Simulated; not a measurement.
# CaAu2, a composed functional: a self-consistent calculation at fixed positions

Program: an electronic-structure code (development build), plane waves with its own PAW datasets. The cell is a known structure type with other elements put in, at an estimated volume. It was generated, and needn't be a real material.

## Input

Lengths are in Å, energies in eV and positions fractional. Keys for the starting density, mixing and convergence are left out.

```yaml
crystal:
  lattice:
    - [0.0, 3.110725, 3.110725]
    - [3.110725, 0.0, 3.110725]
    - [3.110725, 3.110725, 0.0]
  atoms:
    - { symbol: Ca, position: [0.0, 0.0, 0.0] }
    - { symbol: Au, position: [0.25, 0.25, 0.25] }
    - { symbol: Au, position: [0.75, 0.75, 0.75] }
kpoints:
  mp_grid: { grid: [3, 3, 3], shift: [0, 0, 0] }
magnetization:
  spin_polarized: false
scf:
  occupations: { method: fermi_dirac }
hamiltonian:
  pseudopotentials: { kind: paw }
  xc: { exchange: pbe, correlation: pbe, exx: { coeff: 0.202 } }
basis:
  ecutwfc: 420
```

## Result

The hybrid ran on the mesh above. Its free energy and density were then corrected to a 5×5×5 mesh, by adding the change that a PBE run showed between the two meshes.

- Free energy: -28116.2948 eV per cell, -9372.0983 eV per atom (its zero depends on the PAW datasets)
- Valence electrons: 48
- k-points at the start of the run: 4
- Spin: not polarised

Electrons near each atom are the smooth valence density's integral over a sphere (radii in Å: Ca 1.40, Au 1.40). The spheres may overlap, only waves up to 11 Å⁻¹ are summed, and the values aren't ionic charges.

| Atom | Electrons |
|---|---|
| Ca 1 | 8.96 |
| Au 2 | 17.99 |
| Au 3 | 17.99 |

Long-wave Fourier components of the smooth valence density, as its integral over the cell times exp(-iG·r), in electrons:

| h k l | d, Å | Re | Im |
|---|---|---|---|
| 0 1 0 | 3.592 | 6.44 | 0.00 |
| 1 0 0 | 3.592 | 6.44 | 0.00 |
| 0 0 1 | 3.592 | 6.44 | 0.00 |
| 1 1 1 | 3.592 | 6.44 | 0.00 |
| 0 1 1 | 3.111 | -18.4 | 0.00 |
| 1 0 1 | 3.111 | -18.4 | 0.00 |
| 1 1 0 | 3.111 | -18.4 | 0.00 |
| 0 1 -1 | 2.200 | 20.5 | 0.00 |
| 1 0 -1 | 2.200 | 20.5 | 0.00 |
| 1 2 1 | 2.200 | 20.5 | 0.00 |
| 1 -1 0 | 2.200 | 20.5 | 0.00 |
| 2 1 1 | 2.200 | 20.5 | 0.00 |
| 1 1 2 | 2.200 | 20.5 | 0.00 |
| 0 2 1 | 1.876 | 3.19 | 0.00 |

This state isn't known to be the ground state.
